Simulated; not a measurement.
# NaOCN, r2SCAN: a self-consistent calculation at fixed positions

Program: an electronic-structure code (development build), plane waves with its own PAW datasets. The cell is strained, with displaced atoms. It was generated, and needn't be a real material.

## Input

Lengths are in Å, energies in eV and positions fractional. Keys for the starting density, mixing and convergence are left out.

```yaml
crystal:
  lattice:
    - [1.146322, -3.337581, -0.083505]
    - [0.01276, 1.800251, -3.058256]
    - [4.196319, 3.349808, 0.068251]
  atoms:
    - { symbol: Na, position: [0.469588, 0.520445, 0.486839] }
    - { symbol: O, position: [0.95825, 0.104666, 0.763628] }
    - { symbol: C, position: [0.980374, 0.013499, 0.983293] }
    - { symbol: "N", position: [0.06522, 0.926856, 0.213933] }
kpoints:
  mp_grid: { grid: [6, 6, 4], shift: [0.5, 0.5, 0.5] }
magnetization:
  spin_polarized: false
scf:
  occupations: { method: fermi_dirac, width: 0.0973 }
  lower_state_search: "off"
hamiltonian:
  pseudopotentials: { kind: paw }
  xc: r2scan
basis:
  ecutwfc: 500
```

## Result

- Free energy: -2694.4337 eV per cell, -673.6084 eV per atom (its zero depends on the PAW datasets)
- Energy extrapolated to zero smearing: -2694.4337 eV per cell
- Valence electrons: 24
- k-points at the start of the run: 72
- Spin: not polarised

Electrons near each atom are the smooth valence density's integral over a sphere (radii in Å: Na 1.40, O 0.95, C 1.06, N 1.02). The spheres may overlap, only waves up to 11 Å⁻¹ are summed, and the values aren't ionic charges.

| Atom | Electrons |
|---|---|
| Na 1 | 8.31 |
| O 2 | 6.23 |
| C 3 | 6.28 |
| N 4 | 5.49 |

Long-wave Fourier components of the smooth valence density, as its integral over the cell times exp(-iG·r), in electrons:

| h k l | d, Å | Re | Im |
|---|---|---|---|
| 0 0 1 | 4.970 | -3.29 | 0.58 |
| 0 1 0 | 3.101 | 2.35 | -0.51 |
| 1 0 0 | 3.053 | 3.22 | -1.27 |
| 1 -1 -1 | 2.963 | 2.48 | -2.14 |
| 1 0 -1 | 2.919 | 12.1 | -0.63 |
| 0 1 1 | 2.880 | 13.7 | 0.33 |
| 1 -1 0 | 2.798 | 12.8 | 3.31 |
| 0 0 2 | 2.485 | 1.17 | 0.58 |
| 0 1 -1 | 2.437 | 4.78 | -2.02 |
| 1 0 1 | 2.369 | 6.13 | 2.92 |
| 1 -1 -2 | 2.350 | 5.04 | 0.26 |
| 1 0 -2 | 2.191 | -9.05 | 0.18 |
| 0 1 2 | 2.141 | -8.00 | 0.54 |
| 1 -1 1 | 2.120 | -7.72 | -1.46 |

This state isn't known to be the ground state.
